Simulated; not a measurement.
# Mg4Zn8, PBE: a self-consistent calculation at fixed positions

Program: an electronic-structure code (development build), plane waves with its own PAW datasets. The cell matches entry 5910078 of the Crystallography Open Database, at 0.989 times its volume per atom.

## Input

Lengths are in Å, energies in eV and positions fractional. Keys for the starting density, mixing and convergence are left out.

```yaml
crystal:
  lattice:
    - [2.565126, 4.442928, 0.0]
    - [-2.565126, 4.442928, 0.0]
    - [0.0, 0.0, 8.447483]
  atoms:
    - { symbol: Mg, position: [0.33333, 0.33334, 0.06681] }
    - { symbol: Mg, position: [0.66667, 0.66666, 0.56681] }
    - { symbol: Mg, position: [0.33333, 0.33334, 0.43319] }
    - { symbol: Mg, position: [0.66667, 0.66666, 0.93319] }
    - { symbol: Zn, position: [0.0, 0.0, 0.0] }
    - { symbol: Zn, position: [0.0, 0.0, 0.5] }
    - { symbol: Zn, position: [0.33977, 0.83011, 0.25] }
    - { symbol: Zn, position: [0.16988, 0.16989, 0.75] }
    - { symbol: Zn, position: [0.83012, 0.33976, 0.25] }
    - { symbol: Zn, position: [0.66023, 0.16989, 0.75] }
    - { symbol: Zn, position: [0.83012, 0.83011, 0.25] }
    - { symbol: Zn, position: [0.16988, 0.66024, 0.75] }
kpoints:
  mp_grid: { grid: [4, 4, 2], shift: [0.0, 0.0, 0.5] }
magnetization:
  spin_polarized: false
scf:
  occupations: { method: fermi_dirac }
  lower_state_search: "off"
hamiltonian:
  pseudopotentials: { kind: paw }
  xc: pbe
basis:
  ecutwfc: 420
```

## Result

- Free energy: -34249.0690 eV per cell, -2854.0891 eV per atom (its zero depends on the PAW datasets)
- Energy extrapolated to zero smearing: -34249.0077 eV per cell
- Valence electrons: 136
- k-points at the start of the run: 4
- Spin: not polarised

Electrons near each atom are the smooth valence density's integral over a sphere (radii in Å: Mg 1.40, Zn 1.40). The spheres may overlap, only waves up to 11 Å⁻¹ are summed, and the values aren't ionic charges.

| Atom | Electrons |
|---|---|
| Mg 1 | 8.92 |
| Mg 2 | 8.92 |
| Mg 3 | 8.92 |
| Mg 4 | 8.92 |
| Zn 5 | 11.45 |
| Zn 6 | 11.45 |
| Zn 7 | 11.46 |
| Zn 8 | 11.46 |
| Zn 9 | 11.46 |
| Zn 10 | 11.46 |
| Zn 11 | 11.46 |
| Zn 12 | 11.46 |

Long-wave Fourier components of the smooth valence density, as its integral over the cell times exp(-iG·r), in electrons:

| h k l | d, Å | Re | Im |
|---|---|---|---|
| 0 1 0 | 4.443 | 12.2 | 0.00 |
| 1 0 0 | 4.443 | 12.2 | 0.00 |
| 1 1 0 | 4.443 | 12.2 | 0.00 |
| 0 0 2 | 4.224 | -17.8 | 0.00 |
| 0 1 1 | 3.932 | 6.24 | 0.00 |
| 0 1 -1 | 3.932 | -6.24 | 0.00 |
| 1 0 1 | 3.932 | 6.24 | 0.00 |
| 1 0 -1 | 3.932 | -6.24 | 0.00 |
| 1 1 1 | 3.932 | -6.24 | 0.00 |
| 1 1 -1 | 3.932 | 6.24 | 0.00 |
| 0 1 2 | 3.061 | 0.25 | 0.00 |
| 0 1 -2 | 3.061 | 0.25 | 0.00 |
| 1 0 2 | 3.061 | 0.25 | 0.00 |
| 1 0 -2 | 3.061 | 0.25 | 0.00 |

This state isn't known to be the ground state.
